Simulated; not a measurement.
# PdBi2O4I, PBE: a self-consistent calculation at fixed positions

Program: an electronic-structure code (development build), plane waves with its own PAW datasets. The cell is a known structure type with other elements put in, at an estimated volume. It was generated, and needn't be a real material.

## Input

Lengths are in Å, energies in eV and positions fractional. Keys for the starting density, mixing and convergence are left out.

```yaml
crystal:
  lattice:
    - [3.859971, 0.0, 0.0]
    - [0.0, 3.859971, 0.0]
    - [0.0, 0.0, 9.315642]
  atoms:
    - { symbol: Pd, position: [0.0, 0.0, 0.0] }
    - { symbol: Bi, position: [0.5, 0.5, 0.7344] }
    - { symbol: Bi, position: [0.5, 0.5, 0.2656] }
    - { symbol: O, position: [0.5, 0.0, 0.847] }
    - { symbol: O, position: [0.0, 0.5, 0.847] }
    - { symbol: O, position: [0.5, 0.0, 0.153] }
    - { symbol: O, position: [0.0, 0.5, 0.153] }
    - { symbol: I, position: [0.0, 0.0, 0.5] }
kpoints:
  mp_grid: { grid: [5, 5, 2], shift: [0.5, 0.5, 0.0] }
magnetization:
  spin_polarized: false
scf:
  occupations: { method: fermi_dirac }
  lower_state_search: "off"
hamiltonian:
  pseudopotentials: { kind: paw }
  xc: pbe
basis:
  ecutwfc: 420
```

## Result

- Free energy: -41543.3915 eV per cell, -5192.9239 eV per atom (its zero depends on the PAW datasets)
- Energy extrapolated to zero smearing: -41543.2731 eV per cell
- Valence electrons: 89
- k-points at the start of the run: 12
- Spin: not polarised

Electrons near each atom are the smooth valence density's integral over a sphere (radii in Å: Pd 1.40, Bi 1.40, O 0.95, I 1.40). The spheres may overlap, only waves up to 11 Å⁻¹ are summed, and the values aren't ionic charges.

| Atom | Electrons |
|---|---|
| Pd 1 | 16.78 |
| Bi 2 | 12.83 |
| Bi 3 | 12.83 |
| O 4 | 5.58 |
| O 5 | 5.58 |
| O 6 | 5.58 |
| O 7 | 5.58 |
| I 8 | 15.15 |

Long-wave Fourier components of the smooth valence density, as its integral over the cell times exp(-iG·r), in electrons:

| h k l | d, Å | Re | Im |
|---|---|---|---|
| 0 0 1 | 9.316 | 11.8 | 0.00 |
| 0 0 2 | 4.658 | -0.75 | 0.00 |
| 0 1 0 | 3.860 | 6.23 | 0.00 |
| 1 0 0 | 3.860 | 6.23 | 0.00 |
| 0 1 1 | 3.566 | 3.29 | 0.00 |
| 0 1 -1 | 3.566 | 3.29 | 0.00 |
| 1 0 1 | 3.566 | 3.29 | 0.00 |
| 1 0 -1 | 3.566 | 3.29 | 0.00 |
| 0 0 3 | 3.105 | -11.3 | 0.00 |
| 0 1 2 | 2.972 | 36.7 | 0.00 |
| 0 1 -2 | 2.972 | 36.7 | 0.00 |
| 1 0 2 | 2.972 | 36.7 | 0.00 |
| 1 0 -2 | 2.972 | 36.7 | 0.00 |
| 1 1 0 | 2.729 | 17.3 | 0.00 |

This state isn't known to be the ground state.
